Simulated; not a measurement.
# Na4O8Tl4, a composed functional: a self-consistent calculation at fixed positions

Program: an electronic-structure code (development build), plane waves with its own PAW datasets. The cell is a known structure type with other elements put in, at an estimated volume. It was generated, and needn't be a real material.

## Input

Lengths are in Å, energies in eV and positions fractional. Keys for the starting density, mixing and convergence are left out.

```yaml
crystal:
  lattice:
    - [5.791623, 0.0, 0.0]
    - [0.0, 7.59084, 0.0]
    - [0.0, 0.0, 5.580942]
  atoms:
    - { symbol: Na, position: [0.5659, 0.8769, 0.0111] }
    - { symbol: Na, position: [0.4341, 0.1231, 0.5111] }
    - { symbol: Na, position: [0.9341, 0.3769, 0.5111] }
    - { symbol: Na, position: [0.0659, 0.6231, 0.0111] }
    - { symbol: O, position: [0.3847, 0.1649, 0.08] }
    - { symbol: O, position: [0.6153, 0.8351, 0.58] }
    - { symbol: O, position: [0.1153, 0.6649, 0.58] }
    - { symbol: O, position: [0.8847, 0.3351, 0.08] }
    - { symbol: O, position: [0.9636, 0.9136, 0.1584] }
    - { symbol: O, position: [0.0364, 0.0864, 0.6584] }
    - { symbol: O, position: [0.5364, 0.4136, 0.6584] }
    - { symbol: O, position: [0.4636, 0.5864, 0.1584] }
    - { symbol: Tl, position: [0.0633, 0.126, 0.0] }
    - { symbol: Tl, position: [0.9367, 0.874, 0.5] }
    - { symbol: Tl, position: [0.4367, 0.626, 0.5] }
    - { symbol: Tl, position: [0.5633, 0.374, 0.0] }
kpoints:
  mp_grid: { grid: [3, 3, 3], shift: [0.5, 0.5, 0.5] }
magnetization:
  spin_polarized: false
scf:
  occupations: { method: fermi_dirac }
  lower_state_search: "off"
hamiltonian:
  pseudopotentials: { kind: paw }
  xc: { exchange: r2scan, correlation: pbe }
basis:
  ecutwfc: 500
```

## Result

- Free energy: -56320.8763 eV per cell, -3520.0548 eV per atom (its zero depends on the PAW datasets)
- Energy extrapolated to zero smearing: -56320.8763 eV per cell
- Valence electrons: 136
- k-points at the start of the run: 8
- Spin: not polarised

Electrons near each atom are the smooth valence density's integral over a sphere (radii in Å: Na 1.40, O 0.95, Tl 1.40). The spheres may overlap, only waves up to 11 Å⁻¹ are summed, and the values aren't ionic charges.

| Atom | Electrons |
|---|---|
| Na 1 | 8.28 |
| Na 2 | 8.28 |
| Na 3 | 8.28 |
| Na 4 | 8.28 |
| O 5 | 5.84 |
| O 6 | 5.84 |
| O 7 | 5.84 |
| O 8 | 5.84 |
| O 9 | 5.86 |
| O 10 | 5.86 |
| O 11 | 5.86 |
| O 12 | 5.86 |
| Tl 13 | 12.25 |
| Tl 14 | 12.25 |
| Tl 15 | 12.25 |
| Tl 16 | 12.25 |

Long-wave Fourier components of the smooth valence density, as the integral over the cell of the density times exp(-iG·r), in electrons:

| h k l | d, Å | Re | Im |
|---|---|---|---|
| 1 1 0 | 4.604 | 14.6 | 0.00 |
| 1 -1 0 | 4.604 | 14.6 | 0.00 |
| 0 1 1 | 4.496 | 1.88 | -15.9 |
| 0 1 -1 | 4.496 | -1.88 | -15.9 |
| 0 2 0 | 3.795 | -0.06 | 0.00 |
| 1 1 1 | 3.552 | 0.59 | -4.38 |
| 1 1 -1 | 3.552 | -0.59 | -4.38 |
| 1 -1 1 | 3.552 | 0.59 | -4.38 |
| 1 -1 -1 | 3.552 | -0.59 | -4.38 |
| 1 2 0 | 3.175 | -37.4 | 0.00 |
| 1 -2 0 | 3.175 | 37.4 | 0.00 |
| 2 0 0 | 2.896 | 54.9 | 0.00 |
| 0 0 2 | 2.791 | 53.5 | -34.5 |
| 1 2 1 | 2.759 | 16.4 | -28.7 |

This state isn't known to be the ground state.
